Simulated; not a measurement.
# In2Ge2O7, r2SCAN: a self-consistent calculation at fixed positions

Program: an electronic-structure code (development build), plane waves with its own PAW datasets. The cell is a known structure type with other elements put in, at an estimated volume. It was generated, and needn't be a real material.

## Input

Lengths are in Å, energies in eV and positions fractional. Keys for the starting density, mixing and convergence are left out.

```yaml
crystal:
  lattice:
    - [3.354369, 4.355718, 0.0]
    - [3.354369, -4.355718, 0.0]
    - [1.067202, 0.0, -4.644753]
  atoms:
    - { symbol: In, position: [0.30771, 0.69229, 0.0] }
    - { symbol: In, position: [0.69229, 0.30771, 0.0] }
    - { symbol: Ge, position: [0.2203, 0.2203, 0.5899] }
    - { symbol: Ge, position: [0.7797, 0.7797, 0.4101] }
    - { symbol: O, position: [0.0, 0.0, 0.5] }
    - { symbol: O, position: [0.3902, 0.3902, 0.2823] }
    - { symbol: O, position: [0.6098, 0.6098, 0.7177] }
    - { symbol: O, position: [0.3912, 0.0784, 0.7817] }
    - { symbol: O, position: [0.9216, 0.6088, 0.2183] }
    - { symbol: O, position: [0.6088, 0.9216, 0.2183] }
    - { symbol: O, position: [0.0784, 0.3912, 0.7817] }
kpoints:
  mp_grid: { grid: [4, 4, 4], shift: [0.0, 0.0, 0.0] }
magnetization:
  spin_polarized: false
scf:
  occupations: { method: fermi_dirac }
  lower_state_search: "off"
hamiltonian:
  pseudopotentials: { kind: paw }
  xc: r2scan
basis:
  ecutwfc: 500
```

## Result

- Free energy: -23810.0133 eV per cell, -2164.5467 eV per atom (its zero depends on the PAW datasets)
- Energy extrapolated to zero smearing: -23810.0133 eV per cell
- Valence electrons: 96
- k-points at the start of the run: 24
- Spin: not polarised

Electrons near each atom are the smooth valence density's integral over a sphere (radii in Å: In 1.40, Ge 1.40, O 0.95). The spheres may overlap, only waves up to 11 Å⁻¹ are summed, and the values aren't ionic charges.

| Atom | Electrons |
|---|---|
| In 1 | 11.45 |
| In 2 | 11.45 |
| Ge 3 | 16.56 |
| Ge 4 | 16.56 |
| O 5 | 6.12 |
| O 6 | 5.93 |
| O 7 | 5.93 |
| O 8 | 5.89 |
| O 9 | 5.89 |
| O 10 | 5.89 |
| O 11 | 5.89 |

Long-wave Fourier components of the smooth valence density, as its integral over the cell times exp(-iG·r), in electrons:

| h k l | d, Å | Re | Im |
|---|---|---|---|
| 0 1 0 | 5.229 | -4.80 | 0.00 |
| 1 0 0 | 5.229 | -4.80 | 0.00 |
| 0 0 1 | 4.645 | -2.92 | 0.00 |
| 1 -1 0 | 4.356 | 15.9 | 0.00 |
| 0 1 1 | 3.830 | 2.89 | 0.00 |
| 1 0 1 | 3.830 | 2.89 | 0.00 |
| 1 1 0 | 3.269 | -14.7 | 0.00 |
| 0 1 -1 | 3.200 | -26.3 | 0.00 |
| 1 0 -1 | 3.200 | -26.3 | 0.00 |
| 1 -1 1 | 3.177 | -36.2 | 0.00 |
| 1 -1 -1 | 3.177 | -36.2 | 0.00 |
| 1 1 1 | 3.009 | 37.3 | 0.00 |
| 1 -2 0 | 2.654 | 11.4 | 0.00 |
| 2 -1 0 | 2.654 | 11.4 | 0.00 |

This state isn't known to be the ground state.
